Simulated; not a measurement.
# Yb2Cd2Sn2, r2SCAN +U: a self-consistent calculation at fixed positions

Program: an electronic-structure code (development build), plane waves with its own PAW datasets. The cell is a known structure type with other elements put in, at an estimated volume. It was generated, and needn't be a real material.

## Input

Lengths are in Å, energies in eV and positions fractional. Keys for the starting density, mixing and convergence are left out.

```yaml
crystal:
  lattice:
    - [2.440316, 4.226748, 0.0]
    - [-2.440316, 4.226748, 0.0]
    - [0.0, 0.0, 7.848483]
  atoms:
    - { symbol: Yb, position: [0.0, 0.0, 0.25] }
    - { symbol: Yb, position: [0.0, 0.0, 0.75] }
    - { symbol: Cd, position: [0.3333, 0.3334, 0.0619] }
    - { symbol: Cd, position: [0.6666, 0.6667, 0.5619] }
    - { symbol: Sn, position: [0.3333, 0.3334, 0.4778] }
    - { symbol: Sn, position: [0.6666, 0.6667, 0.9778] }
kpoints:
  mp_grid: { grid: [4, 4, 3], shift: [0.0, 0.0, 0.5] }
magnetization:
  spin_polarized: false
scf:
  occupations: { method: fermi_dirac }
hamiltonian:
  pseudopotentials: { kind: paw }
  xc: r2scan
  hubbard:
    projectors: all-electron-ortho-atomic
    sites: [{ species: Yb, l: f, u_eff: 3.15 }]
basis:
  ecutwfc: 500
```

## Result

- Free energy: -56228.2292 eV per cell, -9371.3715 eV per atom (its zero depends on the PAW datasets)
- Energy extrapolated to zero smearing: -56228.2137 eV per cell
- Valence electrons: 116
- k-points at the start of the run: 17
- Spin: not polarised

Electrons near each atom are the smooth valence density's integral over a sphere (radii in Å: Yb 1.40, Cd 1.40, Sn 1.40). The spheres may overlap, only waves up to 11 Å⁻¹ are summed, and the values aren't ionic charges.

| Atom | Electrons |
|---|---|
| Yb 1 | 22.04 |
| Yb 2 | 22.04 |
| Cd 3 | 18.81 |
| Cd 4 | 18.81 |
| Sn 5 | 12.31 |
| Sn 6 | 12.31 |

Eigenvalues of the Hubbard occupation matrices (for one spin):

- Yb 1 4f: 0.99 0.99 0.99 0.99 1.00 1.00 1.00
- Yb 2 4f: 0.99 0.99 0.99 0.99 1.00 1.00 1.00

Long-wave Fourier components of the smooth valence density, as the integral over the cell of the density times exp(-iG·r), in electrons:

| h k l | d, Å | Re | Im |
|---|---|---|---|
| 0 1 0 | 4.227 | 12.1 | 0.01 |
| 1 0 0 | 4.227 | 12.1 | -0.01 |
| 1 1 0 | 4.227 | 12.1 | 0.00 |
| 0 0 2 | 3.924 | 3.81 | -16.5 |
| 0 1 1 | 3.721 | -12.4 | -7.86 |
| 0 1 -1 | 3.721 | 12.4 | -7.87 |
| 1 0 1 | 3.721 | -12.4 | -7.87 |
| 1 0 -1 | 3.721 | 12.4 | -7.86 |
| 1 1 1 | 3.721 | 12.4 | 7.87 |
| 1 1 -1 | 3.721 | -12.4 | 7.87 |
| 0 1 2 | 2.876 | -49.0 | 6.99 |
| 0 1 -2 | 2.876 | -49.0 | -6.98 |
| 1 0 2 | 2.876 | -49.0 | 6.98 |
| 1 0 -2 | 2.876 | -49.0 | -6.99 |

This state isn't known to be the ground state.
